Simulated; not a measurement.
# AsNa3, LDA: a self-consistent calculation at fixed positions

Program: an electronic-structure code (development build), plane waves with its own PAW datasets. The cell is strained, with displaced atoms. It was generated, and needn't be a real material.

## Input

Lengths are in Å, energies in eV and positions fractional. Keys for the starting density, mixing and convergence are left out.

```yaml
crystal:
  lattice:
    - [0.041983, 3.366595, 3.45999]
    - [3.378973, -0.012784, 3.514756]
    - [3.301409, 3.343798, 0.06478]
  atoms:
    - { symbol: As, position: [0.950325, 0.054921, 0.989809] }
    - { symbol: Na, position: [0.50177, 0.674752, 0.416571] }
    - { symbol: Na, position: [0.187046, 0.305441, 0.313745] }
    - { symbol: Na, position: [0.804474, 0.784394, 0.704551] }
kpoints:
  mp_grid: { grid: [5, 5, 5], shift: [0.5, 0.5, 0.5] }
magnetization:
  spin_polarized: false
scf:
  occupations: { method: fermi_dirac, width: 0.1162 }
  lower_state_search: "off"
hamiltonian:
  pseudopotentials: { kind: paw }
  xc: lda
basis:
  ecutwfc: 420
```

## Result

- Free energy: -9174.5259 eV per cell, -2293.6315 eV per atom (its zero depends on the PAW datasets)
- Energy extrapolated to zero smearing: -9174.5256 eV per cell
- Valence electrons: 42
- k-points at the start of the run: 63
- Spin: not polarised

Electrons near each atom are the smooth valence density's integral over a sphere (radii in Å: As 1.40, Na 1.40). The spheres may overlap, only waves up to 11 Å⁻¹ are summed, and the values aren't ionic charges.

| Atom | Electrons |
|---|---|
| As 1 | 14.12 |
| Na 2 | 8.37 |
| Na 3 | 8.49 |
| Na 4 | 8.47 |

Long-wave Fourier components of the smooth valence density, as the integral over the cell of the density times exp(-iG·r), in electrons:

| h k l | d, Å | Re | Im |
|---|---|---|---|
| 0 1 0 | 3.955 | 7.00 | 2.75 |
| 1 1 1 | 3.934 | 6.38 | 4.24 |
| 1 0 0 | 3.871 | 9.21 | 3.85 |
| 0 0 1 | 3.836 | 0.59 | -2.59 |
| 1 1 0 | 3.453 | 1.21 | -3.23 |
| 1 0 1 | 3.361 | 2.27 | 7.82 |
| 0 1 1 | 3.317 | 4.18 | -2.50 |
| 1 2 1 | 2.436 | 17.3 | -15.3 |
| 2 1 1 | 2.413 | 23.8 | -3.71 |
| 0 1 -1 | 2.405 | 18.6 | -11.9 |
| 1 -1 0 | 2.374 | 19.6 | 13.6 |
| 1 0 -1 | 2.351 | 22.0 | -0.25 |
| 1 1 2 | 2.349 | 24.3 | -3.53 |
| 1 2 0 | 2.091 | 7.89 | 3.03 |

This state isn't known to be the ground state.
